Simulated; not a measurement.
# CuCoP2O7, PBE: a self-consistent calculation at fixed positions

Program: an electronic-structure code (development build), plane waves with its own PAW datasets. The cell is disordered. It was generated, and needn't be a real material.

## Input

Lengths are in Å, energies in eV and positions fractional. Keys for the starting density, mixing and convergence are left out.

```yaml
crystal:
  lattice:
    - [4.32273, 0.606042, 0.592346]
    - [-0.469005, 5.735098, 0.057616]
    - [0.21939, -1.130223, 5.229586]
  atoms:
    - { symbol: Cu, position: [0.347186, 0.292701, 0.857637] }
    - { symbol: Co, position: [0.873342, 0.636799, 0.081469] }
    - { symbol: P, position: [0.779593, 0.451967, 0.518639] }
    - { symbol: P, position: [0.587772, 0.007002, 0.411209] }
    - { symbol: O, position: [0.320764, 0.316837, 0.320781] }
    - { symbol: O, position: [0.743226, 0.247375, 0.115645] }
    - { symbol: O, position: [0.298371, 0.64223, 0.585474] }
    - { symbol: O, position: [0.10218, 0.887757, 0.440245] }
    - { symbol: O, position: [0.880642, 0.138178, 0.720285] }
    - { symbol: O, position: [0.084637, 0.031035, 0.140636] }
    - { symbol: O, position: [0.36368, 0.748035, 0.109073] }
kpoints:
  mp_grid: { grid: [4, 3, 4], shift: [0.5, 0.0, 0.0] }
magnetization:
  spin_polarized: false
scf:
  occupations: { method: fermi_dirac }
  lower_state_search: "off"
hamiltonian:
  pseudopotentials: { kind: paw }
  xc: pbe
basis:
  ecutwfc: 420
```

## Result

- Free energy: -17206.3124 eV per cell, -1564.2102 eV per atom (its zero depends on the PAW datasets)
- Energy extrapolated to zero smearing: -17206.1595 eV per cell
- Valence electrons: 88
- k-points at the start of the run: 24
- Spin: not polarised

Electrons near each atom are the smooth valence density's integral over a sphere (radii in Å: Cu 1.40, Co 1.39, P 1.39, O 0.95). The spheres may overlap, only waves up to 11 Å⁻¹ are summed, and the values aren't ionic charges.

| Atom | Electrons |
|---|---|
| Cu 1 | 18.02 |
| Co 2 | 16.02 |
| P 3 | 3.89 |
| P 4 | 4.00 |
| O 5 | 5.32 |
| O 6 | 5.33 |
| O 7 | 5.29 |
| O 8 | 5.29 |
| O 9 | 5.34 |
| O 10 | 5.28 |
| O 11 | 5.35 |

Long-wave Fourier components of the smooth valence density, as its integral over the cell times exp(-iG·r), in electrons:

| h k l | d, Å | Re | Im |
|---|---|---|---|
| 0 1 0 | 5.611 | -7.09 | -8.68 |
| 0 0 1 | 5.176 | 16.4 | -5.26 |
| 1 0 0 | 4.342 | 3.65 | -9.38 |
| 0 1 -1 | 4.292 | -23.5 | -1.36 |
| 1 0 1 | 3.620 | 10.1 | -4.09 |
| 1 1 0 | 3.595 | -2.23 | 11.0 |
| 0 1 1 | 3.453 | 7.14 | -5.35 |
| 1 -1 0 | 3.293 | 11.9 | -13.5 |
| 1 -1 1 | 3.151 | -1.15 | -5.12 |
| 1 0 -1 | 3.095 | -6.47 | 12.7 |
| 1 1 -1 | 2.962 | -6.12 | 2.19 |
| 1 1 1 | 2.943 | -23.4 | 1.30 |
| 0 2 0 | 2.805 | -19.6 | -6.99 |
| 0 2 -1 | 2.724 | -10.6 | -2.80 |

This state isn't known to be the ground state.
